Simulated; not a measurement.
# CsO2, a composed functional: a self-consistent calculation at fixed positions

Program: an electronic-structure code (development build), plane waves with its own PAW datasets. The cell is a known structure type with other elements put in, then strained and with its atoms displaced. It was generated, and needn't be a real material.

## Input

Lengths are in Å, energies in eV and positions fractional. Keys for the starting density, mixing and convergence are left out.

```yaml
crystal:
  lattice:
    - [-0.006456, 2.938243, 3.075018]
    - [3.058188, -0.027114, 3.095676]
    - [3.054243, 2.954956, -0.023169]
  atoms:
    - { symbol: Cs, position: [0.935228, 0.04941, 0.942043] }
    - { symbol: O, position: [0.268098, 0.231018, 0.272801] }
    - { symbol: O, position: [0.788051, 0.768836, 0.69214] }
kpoints:
  mp_grid: { grid: [3, 3, 3], shift: [0, 0, 0] }
magnetization:
  spin_polarized: false
scf:
  occupations: { method: fermi_dirac, width: 0.0653 }
hamiltonian:
  pseudopotentials: { kind: paw }
  xc:
    exchange: pbe
    correlation: pbe
    exx: { coeff: 0.333, omega: 0.101 }
basis:
  ecutwfc: 420
```

## Result

The hybrid ran on the mesh above. Its free energy and density were then corrected to a 5×5×5 mesh, by adding the change that a PBE run showed between the two meshes.

- Free energy: -6801.7791 eV per cell, -2267.2597 eV per atom (its zero depends on the PAW datasets)
- Valence electrons: 21
- k-points at the start of the run: 14
- Spin: not polarised

Electrons near each atom are the smooth valence density's integral over a sphere (radii in Å: Cs 1.40, O 0.95). The spheres may overlap, only waves up to 11 Å⁻¹ are summed, and the values aren't ionic charges.

| Atom | Electrons |
|---|---|
| Cs 1 | 6.63 |
| O 2 | 5.37 |
| O 3 | 5.36 |

Long-wave Fourier components of the smooth valence density, as its integral over the cell times exp(-iG·r), in electrons:

| h k l | d, Å | Re | Im |
|---|---|---|---|
| 0 1 0 | 3.527 | 4.85 | -1.15 |
| 0 0 1 | 3.521 | 1.20 | 1.05 |
| 1 0 0 | 3.495 | 4.11 | 1.31 |
| 1 1 1 | 3.485 | 4.10 | 1.49 |
| 1 1 0 | 3.097 | -5.64 | 1.87 |
| 0 1 1 | 3.059 | -5.85 | -0.79 |
| 1 0 1 | 2.960 | -6.50 | 2.57 |
| 1 0 -1 | 2.177 | 7.18 | -1.64 |
| 1 2 1 | 2.175 | 7.47 | -0.30 |
| 0 1 -1 | 2.155 | 6.56 | -1.20 |
| 1 -1 0 | 2.131 | 6.70 | -0.52 |
| 2 1 1 | 2.124 | 6.70 | -0.86 |
| 1 1 2 | 2.124 | 6.77 | 0.99 |
| 1 2 0 | 1.865 | -1.25 | 0.17 |

A later search on this cell and these settings reached a state 40 meV per atom lower, so the state above isn't the ground state.
